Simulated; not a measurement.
# RuSrCa3, r2SCAN: a self-consistent calculation at fixed positions

Program: an electronic-structure code (development build), plane waves with its own PAW datasets. The cell is a known structure type with other elements put in, at an estimated volume. It was generated, and needn't be a real material.

## Input

Lengths are in Å, energies in eV and positions fractional. Keys for the starting density, mixing and convergence are left out.

```yaml
crystal:
  lattice:
    - [5.108866, 0.0, 0.0]
    - [0.0, 5.108866, 0.0]
    - [0.0, 0.0, 5.108866]
  atoms:
    - { symbol: Ru, position: [0.5, 0.5, 0.5] }
    - { symbol: Sr, position: [0.0, 0.0, 0.0] }
    - { symbol: Ca, position: [0.0, 0.5, 0.5] }
    - { symbol: Ca, position: [0.5, 0.0, 0.5] }
    - { symbol: Ca, position: [0.5, 0.5, 0.0] }
kpoints:
  mp_grid: { grid: [4, 4, 4], shift: [0.5, 0.5, 0.5] }
magnetization:
  spin_polarized: false
scf:
  occupations: { method: fermi_dirac }
  lower_state_search: "off"
hamiltonian:
  pseudopotentials: { kind: paw }
  xc: r2scan
basis:
  ecutwfc: 500
```

## Result

- Free energy: -14908.7536 eV per cell, -2981.7507 eV per atom (its zero depends on the PAW datasets)
- Energy extrapolated to zero smearing: -14908.7033 eV per cell
- Valence electrons: 56
- k-points at the start of the run: 4
- Spin: not polarised

Electrons near each atom are the smooth valence density's integral over a sphere (radii in Å: Ru 1.40, Sr 1.40, Ca 1.40). The spheres may overlap, only waves up to 11 Å⁻¹ are summed, and the values aren't ionic charges.

| Atom | Electrons |
|---|---|
| Ru 1 | 15.51 |
| Sr 2 | 8.07 |
| Ca 3 | 8.78 |
| Ca 4 | 8.78 |
| Ca 5 | 8.78 |

Long-wave Fourier components of the smooth valence density, as its integral over the cell times exp(-iG·r), in electrons:

| h k l | d, Å | Re | Im |
|---|---|---|---|
| 0 0 1 | 5.109 | -14.2 | 0.00 |
| 0 1 0 | 5.109 | -14.2 | 0.00 |
| 1 0 0 | 5.109 | -14.2 | 0.00 |
| 0 1 1 | 3.612 | 10.5 | 0.00 |
| 0 1 -1 | 3.612 | 10.5 | 0.00 |
| 1 0 1 | 3.612 | 10.5 | 0.00 |
| 1 0 -1 | 3.612 | 10.5 | 0.00 |
| 1 1 0 | 3.612 | 10.5 | 0.00 |
| 1 -1 0 | 3.612 | 10.5 | 0.00 |
| 1 1 1 | 2.950 | 11.4 | 0.00 |
| 1 1 -1 | 2.950 | 11.4 | 0.00 |
| 1 -1 1 | 2.950 | 11.4 | 0.00 |
| 1 -1 -1 | 2.950 | 11.4 | 0.00 |
| 0 0 2 | 2.554 | 26.6 | 0.00 |

This state isn't known to be the ground state.
